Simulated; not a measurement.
# Co2, LDA with spin-orbit coupling: a self-consistent calculation at fixed positions

Program: an electronic-structure code (development build), plane waves with its own PAW datasets. The cell is a known structure type with other elements put in, at an estimated volume. It was generated, and needn't be a real material.

## Input

Lengths are in Å, energies in eV and positions fractional. Keys for the starting density, mixing and convergence are left out.

```yaml
crystal:
  lattice:
    - [2.89102337, 0.15380278, 0.04424284]
    - [0.03093962, 2.83110035, -0.07703573]
    - [-0.07292882, -0.01900435, 2.89326119]
  atoms:
    - { symbol: Co, position: [0.981362597, 0.047635833, 0.030224095], spin: 2.46, spin_axis: [-0.51593, 0.00813, -0.85659] }
    - { symbol: Co, position: [0.526620455, 0.477292906, 0.501989339], spin: 2.46, spin_axis: [-0.29701, 0.92374, 0.24184] }
kpoints:
  mp_grid: { grid: [6, 6, 6], shift: [0.5, 0.0, 0.5] }
magnetization:
  noncollinear: true
  spin_orbit: true
scf:
  occupations: { method: fermi_dirac, width: 0.0312 }
hamiltonian:
  pseudopotentials: { kind: paw_fr }
  xc: lda
basis:
  ecutwfc: 420
```

## Result

The moments were held by a constraint that the input above leaves out: spin_locking {"lock_directions": true}.

- Free energy: -10124.7871 eV per cell, -5062.3936 eV per atom (its zero depends on the PAW datasets)
- Energy extrapolated to zero smearing: -10124.7780 eV per cell
- Valence electrons: 34
- k-points at the start of the run: 216
- Spin: spinor wavefunctions
- Total spin moment of the cell: about (-1.1, 1.2, -0.8) μB

Electrons near each atom are the smooth valence density's integral over a sphere (radii in Å: Co 1.39). The spheres may overlap, only waves up to 11 Å⁻¹ are summed, and the values aren't ionic charges. The spin moments are the program's own, under a smooth weight round each atom that overlaps its neighbours', so an atom can show some of a neighbour's spin and they needn't add up to the total.

| Atom | Electrons | Spin moment (x, y, z), μB |
|---|---|---|
| Co 1 | 16.83 | -0.66, 0.02, -1.08 |
| Co 2 | 16.83 | -0.39, 1.17, 0.29 |

Long-wave Fourier components of the smooth valence density, as its integral over the cell times exp(-iG·r), in electrons:

| h k l | d, Å | Re | Im |
|---|---|---|---|
| 0 0 1 | 2.893 | -0.22 | -2.19 |
| 1 0 0 | 2.889 | 0.09 | 3.51 |
| 0 1 0 | 2.825 | -0.42 | -5.35 |
| 1 1 0 | 2.087 | 19.6 | -2.03 |
| 0 1 -1 | 2.056 | 19.3 | 0.44 |
| 1 0 -1 | 2.053 | 18.9 | 1.44 |
| 1 0 1 | 2.036 | 19.1 | -2.43 |
| 0 1 1 | 1.988 | 17.7 | -3.22 |
| 1 -1 0 | 1.959 | 17.4 | 0.93 |
| 1 1 -1 | 1.718 | 0.00 | 0.17 |
| 1 1 1 | 1.669 | -0.54 | -2.62 |
| 1 -1 1 | 1.635 | 0.20 | 4.24 |
| 1 -1 -1 | 1.609 | -1.03 | 6.62 |
| 0 0 2 | 1.446 | 13.0 | -2.67 |
